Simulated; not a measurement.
# C2Ho2Se, r2SCAN +U: a self-consistent calculation at fixed positions

Program: an electronic-structure code (development build), plane waves with its own PAW datasets. The cell is a known structure type with other elements put in, at an estimated volume. It was generated, and needn't be a real material.

## Input

Lengths are in Å, energies in eV and positions fractional. Keys for the starting density, mixing and convergence are left out.

```yaml
crystal:
  lattice:
    - [3.736548, 0.0, 0.0]
    - [-1.868274, 3.235946, 0.0]
    - [0.0, 0.0, 6.640788]
  symmetry: { detect: false, time_reversal: true }
  atoms:
    - { symbol: C, position: [0.3333, 0.6667, 0.62] }
    - { symbol: C, position: [0.6667, 0.3333, 0.38] }
    - { symbol: Ho, position: [0.3333, 0.6667, 0.29] }
    - { symbol: Ho, position: [0.6667, 0.3333, 0.71] }
    - { symbol: Se, position: [0.0, 0.0, 0.0] }
kpoints:
  mp_grid: { grid: [6, 6, 3], shift: [0.0, 0.0, 0.5] }
magnetization:
  spin_polarized: false
scf:
  occupations: { method: fermi_dirac }
hamiltonian:
  pseudopotentials: { kind: paw }
  xc: r2scan
  hubbard:
    projectors: all-electron-ortho-atomic
    sites: [{ species: C, l: p, u_eff: 2.75 }]
basis:
  ecutwfc: 500
```

## Result

- Free energy: -28633.1048 eV per cell, -5726.6210 eV per atom (its zero depends on the PAW datasets)
- Energy extrapolated to zero smearing: -28632.8731 eV per cell
- Valence electrons: 66
- k-points at the start of the run: 56
- Spin: not polarised

Electrons near each atom are the smooth valence density's integral over a sphere (radii in Å: C 1.06, Ho 1.40, Se 1.40). The spheres may overlap, only waves up to 11 Å⁻¹ are summed, and the values aren't ionic charges.

| Atom | Electrons |
|---|---|
| C 1 | 3.70 |
| C 2 | 3.70 |
| Ho 3 | 19.35 |
| Ho 4 | 19.35 |
| Se 5 | 15.18 |

Eigenvalues of the Hubbard occupation matrices (for one spin):

- C 1 2p: 0.43 0.48 0.49
- C 2 2p: 0.43 0.47 0.49

Long-wave Fourier components of the smooth valence density, as its integral over the cell times exp(-iG·r), in electrons:

| h k l | d, Å | Re | Im |
|---|---|---|---|
| 0 0 1 | 6.641 | -0.03 | 0.00 |
| 0 0 2 | 3.320 | -13.3 | 0.00 |
| 0 1 0 | 3.236 | -5.36 | -0.01 |
| 1 0 0 | 3.236 | -5.36 | -0.01 |
| 1 -1 0 | 3.236 | -5.40 | 0.00 |
| 0 1 1 | 2.909 | 35.2 | 0.02 |
| 0 1 -1 | 2.909 | -3.81 | -0.01 |
| 1 0 1 | 2.909 | -3.81 | -0.01 |
| 1 0 -1 | 2.909 | 35.2 | 0.02 |
| 1 -1 1 | 2.909 | 35.1 | 0.00 |
| 1 -1 -1 | 2.909 | -3.70 | 0.00 |
| 0 1 2 | 2.317 | 12.1 | 0.01 |
| 0 1 -2 | 2.317 | 24.8 | 0.01 |
| 1 0 2 | 2.317 | 24.8 | 0.01 |

This state isn't known to be the ground state.
